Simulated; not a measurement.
# V2Y2I4O4, PBE: a self-consistent calculation at fixed positions

Program: an electronic-structure code (development build), plane waves with its own PAW datasets. The cell is a known structure type with other elements put in, at an estimated volume. It was generated, and needn't be a real material.

## Input

Lengths are in Å, energies in eV and positions fractional. Keys for the starting density, mixing and convergence are left out.

```yaml
crystal:
  lattice:
    - [7.975403, 0.0, 0.0]
    - [0.0, 4.539306, 0.0]
    - [-3.136554, 0.0, 8.447479]
  atoms:
    - { symbol: V, position: [0.36125, 0.25, 0.28387] }
    - { symbol: V, position: [0.63875, 0.75, 0.71613] }
    - { symbol: "Y", position: [0.135, 0.25, 0.70839] }
    - { symbol: "Y", position: [0.865, 0.75, 0.29161] }
    - { symbol: I, position: [0.1213, 0.25, 0.3815] }
    - { symbol: I, position: [0.8787, 0.75, 0.6185] }
    - { symbol: I, position: [0.6398, 0.25, 0.2589] }
    - { symbol: I, position: [0.3602, 0.75, 0.7411] }
    - { symbol: O, position: [0.5938, 0.25, 0.643] }
    - { symbol: O, position: [0.4062, 0.75, 0.357] }
    - { symbol: O, position: [0.2142, 0.25, 0.0565] }
    - { symbol: O, position: [0.7858, 0.75, 0.9435] }
kpoints:
  mp_grid: { grid: [3, 4, 2], shift: [0.5, 0.5, 0.0] }
magnetization:
  spin_polarized: false
scf:
  occupations: { method: fermi_dirac }
  lower_state_search: "off"
hamiltonian:
  pseudopotentials: { kind: paw }
  xc: pbe
basis:
  ecutwfc: 420
```

## Result

- Free energy: -45839.5039 eV per cell, -3819.9587 eV per atom (its zero depends on the PAW datasets)
- Energy extrapolated to zero smearing: -45839.3095 eV per cell
- Valence electrons: 140
- k-points at the start of the run: 8
- Spin: not polarised

Electrons near each atom are the smooth valence density's integral over a sphere (radii in Å: V 1.40, Y 1.40, I 1.40, O 0.95). The spheres may overlap, only waves up to 11 Å⁻¹ are summed, and the values aren't ionic charges.

| Atom | Electrons |
|---|---|
| V 1 | 12.41 |
| V 2 | 12.41 |
| Y 3 | 8.93 |
| Y 4 | 8.93 |
| I 5 | 15.35 |
| I 6 | 15.35 |
| I 7 | 15.37 |
| I 8 | 15.37 |
| O 9 | 5.40 |
| O 10 | 5.40 |
| O 11 | 5.42 |
| O 12 | 5.42 |

Long-wave Fourier components of the smooth valence density, as its integral over the cell times exp(-iG·r), in electrons:

| h k l | d, Å | Re | Im |
|---|---|---|---|
| 0 0 1 | 8.447 | -31.2 | 0.00 |
| 1 0 0 | 7.477 | -7.42 | 0.00 |
| 1 0 -1 | 6.920 | -2.36 | 0.00 |
| 1 0 1 | 4.827 | -10.2 | 0.00 |
| 1 0 -2 | 4.390 | 10.3 | 0.00 |
| 0 0 2 | 4.224 | -47.9 | 0.00 |
| 0 1 1 | 3.999 | -42.8 | 0.00 |
| 0 1 -1 | 3.999 | 42.8 | 0.00 |
| 2 0 -1 | 3.968 | -7.47 | 0.00 |
| 1 1 0 | 3.880 | -26.8 | 0.00 |
| 1 -1 0 | 3.880 | 26.8 | 0.00 |
| 1 1 -1 | 3.796 | -12.3 | 0.00 |
| 1 -1 -1 | 3.796 | 12.3 | 0.00 |
| 2 0 0 | 3.738 | -13.5 | 0.00 |

This state isn't known to be the ground state.
